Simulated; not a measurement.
# La5In2, a composed functional: a self-consistent calculation at fixed positions

Program: an electronic-structure code (development build), plane waves with its own PAW datasets. The cell is a crystal's, with a point defect. It was generated, and needn't be a real material.

## Input

Lengths are in Å, energies in eV and positions fractional. Keys for the starting density, mixing and convergence are left out.

```yaml
crystal:
  lattice:
    - [10.381595, -0.004133, 0.07088]
    - [-0.002066, 4.884835, -0.210458]
    - [0.03544, -0.210458, 5.295407]
  atoms:
    - { symbol: La, position: [0.01428, 0.542869, 0.491878] }
    - { symbol: La, position: [0.255254, 0.941729, 0.533128] }
    - { symbol: La, position: [0.755108, 0.006973, 0.501131] }
    - { symbol: La, position: [0.240482, 0.476123, 0.976598] }
    - { symbol: La, position: [0.759564, 0.471403, 0.03887] }
    - { symbol: In, position: [0.986423, 0.980136, 0.986135] }
    - { symbol: In, position: [0.475937, 0.005443, 0.988403] }
kpoints:
  mp_grid: { grid: [2, 4, 4], shift: [0.0, 0.0, 0.0] }
magnetization:
  spin_polarized: false
scf:
  occupations: { method: gaussian, width: 0.0564 }
  lower_state_search: "off"
hamiltonian:
  pseudopotentials: { kind: paw }
  xc: { exchange: rpbe, correlation: pbe }
basis:
  ecutwfc: 420
```

## Result

- Free energy: -42511.6674 eV per cell, -6073.0953 eV per atom (its zero depends on the PAW datasets)
- Energy extrapolated to zero smearing: -42511.6587 eV per cell
- Valence electrons: 81
- k-points at the start of the run: 20
- Spin: not polarised

Electrons near each atom are the smooth valence density's integral over a sphere (radii in Å: La 1.40, In 1.40). The spheres may overlap, only waves up to 11 Å⁻¹ are summed, and the values aren't ionic charges.

| Atom | Electrons |
|---|---|
| La 1 | 8.32 |
| La 2 | 8.29 |
| La 3 | 8.24 |
| La 4 | 8.27 |
| La 5 | 8.24 |
| In 6 | 11.48 |
| In 7 | 11.38 |

Long-wave Fourier components of the smooth valence density, as its integral over the cell times exp(-iG·r), in electrons:

| h k l | d, Å | Re | Im |
|---|---|---|---|
| 1 0 0 | 10.381 | 11.3 | -1.71 |
| 0 0 1 | 5.281 | 13.6 | 2.26 |
| 2 0 0 | 5.190 | -1.82 | 4.66 |
| 0 1 0 | 4.873 | 13.4 | 2.78 |
| 1 0 1 | 4.733 | -1.89 | -0.60 |
| 1 0 -1 | 4.682 | -10.1 | 0.01 |
| 1 1 0 | 4.411 | -4.18 | 3.53 |
| 1 -1 0 | 4.411 | -9.85 | -2.79 |
| 0 1 -1 | 3.739 | 2.82 | -7.35 |
| 2 0 1 | 3.727 | 11.9 | 4.91 |
| 2 0 -1 | 3.677 | 12.1 | 3.94 |
| 2 1 0 | 3.553 | 12.1 | 7.71 |
| 2 -1 0 | 3.553 | 11.8 | 3.40 |
| 1 -1 1 | 3.528 | 5.46 | -0.93 |

This state isn't known to be the ground state.
